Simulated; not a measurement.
# O3V2Rb2, revPBE with spin-orbit coupling: a self-consistent calculation at fixed positions

Program: an electronic-structure code (development build), plane waves with its own PAW datasets. The cell is a known structure type with other elements put in, at an estimated volume. It was generated, and needn't be a real material.

## Input

Lengths are in Å, energies in eV and positions fractional. Keys for the starting density, mixing and convergence are left out.

```yaml
crystal:
  lattice:
    - [2.85327, 4.942008, 0.0]
    - [-2.85327, 4.942008, 0.0]
    - [0.0, -3.294669, 4.719822]
  atoms:
    - { symbol: O, position: [0.0, 0.0, 0.5] }
    - { symbol: O, position: [0.5, 0.0, 0.5] }
    - { symbol: O, position: [0.0, 0.5, 0.5] }
    - { symbol: V, position: [0.2351, 0.2351, 0.7053], spin: 2, spin_axis: [0.0, -0.57239, 0.81998] }
    - { symbol: V, position: [0.7649, 0.7649, 0.2947], spin: 2, spin_axis: [0.0, -0.57239, 0.81998] }
    - { symbol: Rb, position: [0.0, 0.0, 0.0] }
    - { symbol: Rb, position: [0.5, 0.5, 0.5] }
kpoints:
  mp_grid: { grid: [4, 4, 4], shift: [0.0, 0.0, 0.5] }
magnetization:
  noncollinear: true
  spin_orbit: true
scf:
  occupations: { method: gaussian, width: 0.0174 }
hamiltonian:
  pseudopotentials: { kind: paw_fr }
  xc: revpbe
basis:
  ecutwfc: 420
```

## Result

- Free energy: -14083.8606 eV per cell, -2011.9801 eV per atom (its zero depends on the PAW datasets)
- Energy extrapolated to zero smearing: -14083.8603 eV per cell
- Valence electrons: 62
- k-points at the start of the run: 20
- Spin: spinor wavefunctions
- Total spin moment of the cell: about (0.0, -0.3, 5.7) μB

Electrons near each atom are the smooth valence density's integral over a sphere (radii in Å: O 0.95, V 1.40, Rb 1.40). The spheres may overlap, only waves up to 11 Å⁻¹ are summed, and the values aren't ionic charges. The spin moments are the program's own, under a smooth weight round each atom that overlaps its neighbours', so an atom can show some of a neighbour's spin and they needn't add up to the total.

| Atom | Electrons | Spin moment (x, y, z), μB |
|---|---|---|
| O 1 | 5.69 | 0.00, -0.01, 0.18 |
| O 2 | 5.69 | 0.00, -0.01, 0.18 |
| O 3 | 5.69 | 0.00, -0.01, 0.18 |
| V 4 | 12.59 | 0.00, -0.09, 1.95 |
| V 5 | 12.59 | 0.00, -0.09, 1.95 |
| Rb 6 | 7.54 | 0.00, 0.00, 0.06 |
| Rb 7 | 7.55 | 0.00, 0.00, 0.06 |

Long-wave Fourier components of the smooth valence density, as its integral over the cell times exp(-iG·r), in electrons:

| h k l | d, Å | Re | Im |
|---|---|---|---|
| 0 0 1 | 4.720 | -22.2 | 0.00 |
| 0 1 0 | 4.666 | 7.39 | 0.00 |
| 1 0 0 | 4.666 | 7.39 | 0.00 |
| 1 1 -1 | 4.666 | 7.39 | 0.00 |
| 1 1 0 | 4.052 | -13.1 | 0.00 |
| 0 1 -1 | 4.052 | -13.1 | 0.00 |
| 1 0 -1 | 4.052 | -13.1 | 0.00 |
| 0 1 1 | 2.878 | 18.4 | 0.00 |
| 1 0 1 | 2.878 | 18.4 | 0.00 |
| 1 1 -2 | 2.878 | 18.4 | 0.00 |
| 1 -1 0 | 2.853 | 19.5 | 0.00 |
| 1 2 -1 | 2.853 | 19.5 | 0.00 |
| 2 1 -1 | 2.853 | 19.5 | 0.00 |
| 1 1 1 | 2.457 | 10.2 | 0.00 |

This state isn't known to be the ground state.
